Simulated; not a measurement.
# BrCLa2, a composed functional: a self-consistent calculation at fixed positions

Program: an electronic-structure code (development build), plane waves with its own PAW datasets. The cell is a known structure type with other elements put in, then strained and with its atoms displaced. It was generated, and needn't be a real material.

## Input

Lengths are in Å, energies in eV and positions fractional. Keys for the starting density, mixing and convergence are left out.

```yaml
crystal:
  lattice:
    - [1.958732, 3.424152, 0.009152]
    - [-1.966585, 3.428686, 0.008686]
    - [0.003485, -2.265078, 7.349283]
  atoms:
    - { symbol: Br, position: [0.001277, 0.987439, 0.003527] }
    - { symbol: C, position: [0.453099, 0.475042, 0.446911] }
    - { symbol: La, position: [0.333973, 0.191576, 0.715244] }
    - { symbol: La, position: [0.725002, 0.810067, 0.285675] }
kpoints:
  mp_grid: { grid: [5, 5, 3], shift: [0.5, 0.5, 0.0] }
magnetization:
  spin_polarized: false
scf:
  occupations: { method: fermi_dirac }
  lower_state_search: "off"
hamiltonian:
  pseudopotentials: { kind: paw }
  xc: { exchange: { slater: 0.41, rpbe: 0.59 }, correlation: pbe }
basis:
  ecutwfc: 420
```

## Result

- Free energy: -15298.6467 eV per cell, -3824.6617 eV per atom (its zero depends on the PAW datasets)
- Energy extrapolated to zero smearing: -15298.6068 eV per cell
- Valence electrons: 33
- k-points at the start of the run: 38
- Spin: not polarised

Electrons near each atom are the smooth valence density's integral over a sphere (radii in Å: Br 1.40, C 1.06, La 1.40). The spheres may overlap, only waves up to 11 Å⁻¹ are summed, and the values aren't ionic charges.

| Atom | Electrons |
|---|---|
| Br 1 | 6.20 |
| C 2 | 3.48 |
| La 3 | 8.22 |
| La 4 | 8.35 |

Long-wave Fourier components of the smooth valence density, as its integral over the cell times exp(-iG·r), in electrons:

| h k l | d, Å | Re | Im |
|---|---|---|---|
| 0 0 1 | 7.355 | -1.67 | -1.41 |
| 0 0 2 | 3.678 | -3.60 | 1.75 |
| 1 1 -1 | 3.383 | 2.48 | -0.39 |
| 0 1 0 | 3.371 | 4.19 | -0.15 |
| 1 0 0 | 3.364 | -2.39 | -0.19 |
| 1 1 0 | 3.277 | -3.39 | 3.17 |
| 0 1 -1 | 3.255 | -3.20 | -0.10 |
| 1 0 -1 | 3.249 | -1.69 | 1.33 |
| 1 1 -2 | 2.904 | 11.8 | -1.44 |
| 0 1 1 | 2.903 | 11.0 | 1.21 |
| 1 0 1 | 2.900 | 11.9 | -0.06 |
| 1 1 1 | 2.713 | 2.42 | -1.63 |
| 0 1 -2 | 2.695 | 0.86 | 1.23 |
| 1 0 -2 | 2.691 | 4.92 | 0.00 |

This state isn't known to be the ground state.
